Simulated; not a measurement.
# Ba2CuWO6, PBE: a self-consistent calculation at fixed positions

Program: an electronic-structure code (development build), plane waves with its own PAW datasets. The cell is strained, with displaced atoms. It was generated, and needn't be a real material.

## Input

Lengths are in Å, energies in eV and positions fractional. Keys for the starting density, mixing and convergence are left out.

```yaml
crystal:
  lattice:
    - [0.063265, 5.539267, 0.037367]
    - [5.39172, 0.063265, -0.008721]
    - [2.73426, 2.772267, -4.194069]
  atoms:
    - { symbol: Ba, position: [0.765795, 0.231967, 0.48424] }
    - { symbol: Ba, position: [0.295063, 0.744083, 0.496733] }
    - { symbol: Cu, position: [0.001086, 0.980931, 0.989815] }
    - { symbol: W, position: [0.510501, 0.500216, 0.001032] }
    - { symbol: O, position: [0.220158, 0.276081, 0.993716] }
    - { symbol: O, position: [0.256104, 0.747191, 0.01729] }
    - { symbol: O, position: [0.760871, 0.731113, 0.996572] }
    - { symbol: O, position: [0.70012, 0.230869, 0.985617] }
    - { symbol: O, position: [0.27907, 0.28764, 0.41492] }
    - { symbol: O, position: [0.717755, 0.728603, 0.566414] }
kpoints:
  mp_grid: { grid: [4, 4, 4], shift: [0.5, 0.5, 0.0] }
magnetization:
  spin_polarized: false
scf:
  occupations: { method: fermi_dirac }
  lower_state_search: "off"
hamiltonian:
  pseudopotentials: { kind: paw }
  xc: pbe
basis:
  ecutwfc: 420
```

## Result

- Free energy: -32319.2482 eV per cell, -3231.9248 eV per atom (its zero depends on the PAW datasets)
- Energy extrapolated to zero smearing: -32319.2122 eV per cell
- Valence electrons: 89
- k-points at the start of the run: 32
- Spin: not polarised

Electrons near each atom are the smooth valence density's integral over a sphere (radii in Å: Ba 1.40, Cu 1.40, W 1.40, O 0.95). The spheres may overlap, only waves up to 11 Å⁻¹ are summed, and the values aren't ionic charges.

| Atom | Electrons |
|---|---|
| Ba 1 | 7.46 |
| Ba 2 | 7.48 |
| Cu 3 | 18.99 |
| W 4 | 14.43 |
| O 5 | 5.70 |
| O 6 | 5.78 |
| O 7 | 5.81 |
| O 8 | 5.84 |
| O 9 | 5.88 |
| O 10 | 5.83 |

Long-wave Fourier components of the smooth valence density, as its integral over the cell times exp(-iG·r), in electrons:

| h k l | d, Å | Re | Im |
|---|---|---|---|
| 1 0 0 | 4.655 | 2.87 | 0.50 |
| 1 0 1 | 4.597 | 3.68 | 0.90 |
| 0 1 1 | 4.546 | 2.48 | 2.98 |
| 0 1 0 | 4.532 | 3.96 | 2.21 |
| 0 0 1 | 4.208 | 26.3 | -0.01 |
| 1 1 1 | 3.908 | 24.1 | 4.08 |
| 1 -1 0 | 3.819 | 24.8 | 0.80 |
| 1 1 0 | 2.874 | 18.5 | 2.15 |
| 1 1 2 | 2.853 | 18.3 | 2.90 |
| 1 -1 -1 | 2.845 | 18.4 | -5.33 |
| 1 -1 1 | 2.811 | 18.7 | -3.08 |
| 2 0 1 | 2.769 | 18.8 | -4.63 |
| 0 2 1 | 2.695 | 17.0 | 3.92 |
| 1 0 -1 | 2.517 | 12.9 | -0.95 |

This state isn't known to be the ground state.
